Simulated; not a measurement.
# Cl2Au6, a composed functional: a self-consistent calculation at fixed positions

Program: an electronic-structure code (development build), plane waves with its own PAW datasets. The cell is a known structure type with other elements put in, then strained and with its atoms displaced. It was generated, and needn't be a real material.

## Input

Lengths are in Å, energies in eV and positions fractional. Keys for the starting density, mixing and convergence are left out.

```yaml
crystal:
  lattice:
    - [4.930953, -0.037882, 0.129691]
    - [-0.037882, 5.052058, -0.042431]
    - [0.129691, -0.042431, 5.119796]
  atoms:
    - { symbol: Cl, position: [0.979185, 0.992946, 0.002529] }
    - { symbol: Cl, position: [0.486932, 0.5116, 0.510051] }
    - { symbol: Au, position: [0.250402, 0.989546, 0.504202] }
    - { symbol: Au, position: [0.510309, 0.744677, 0.986046] }
    - { symbol: Au, position: [0.770295, 0.011616, 0.515201] }
    - { symbol: Au, position: [0.476746, 0.256394, 0.985569] }
    - { symbol: Au, position: [0.022243, 0.50302, 0.735641] }
    - { symbol: Au, position: [0.990857, 0.525554, 0.261354] }
kpoints:
  mp_grid: { grid: [4, 4, 4], shift: [0.0, 0.0, 0.0] }
magnetization:
  spin_polarized: false
scf:
  occupations: { method: fermi_dirac }
  lower_state_search: "off"
hamiltonian:
  pseudopotentials: { kind: paw }
  xc: { exchange: slater, correlation: pbe }
basis:
  ecutwfc: 420
```

## Result

- Free energy: -78682.0810 eV per cell, -9835.2601 eV per atom (its zero depends on the PAW datasets)
- Energy extrapolated to zero smearing: -78682.0434 eV per cell
- Valence electrons: 128
- k-points at the start of the run: 36
- Spin: not polarised

Electrons near each atom are the smooth valence density's integral over a sphere (radii in Å: Cl 1.28, Au 1.40). The spheres may overlap, only waves up to 11 Å⁻¹ are summed, and the values aren't ionic charges.

| Atom | Electrons |
|---|---|
| Cl 1 | 6.17 |
| Cl 2 | 6.21 |
| Au 3 | 18.05 |
| Au 4 | 17.97 |
| Au 5 | 18.04 |
| Au 6 | 17.94 |
| Au 7 | 17.99 |
| Au 8 | 17.94 |

Long-wave Fourier components of the smooth valence density, as its integral over the cell times exp(-iG·r), in electrons:

| h k l | d, Å | Re | Im |
|---|---|---|---|
| 0 0 1 | 5.114 | -2.60 | 4.97 |
| 0 1 0 | 5.051 | -1.01 | 3.32 |
| 1 0 0 | 4.926 | 1.94 | -2.42 |
| 1 0 1 | 3.643 | -20.3 | -2.61 |
| 0 1 -1 | 3.623 | -19.2 | -1.28 |
| 0 1 1 | 3.565 | -15.1 | 0.87 |
| 1 -1 0 | 3.552 | -14.3 | -0.11 |
| 1 1 0 | 3.501 | -16.3 | 3.86 |
| 1 0 -1 | 3.460 | -23.4 | 2.65 |
| 1 -1 1 | 2.986 | 0.63 | 0.34 |
| 1 1 1 | 2.924 | -4.14 | 0.83 |
| 1 1 -1 | 2.855 | -1.30 | 0.12 |
| 1 -1 -1 | 2.854 | 9.61 | -0.28 |
| 0 0 2 | 2.557 | 24.7 | 0.34 |

This state isn't known to be the ground state.
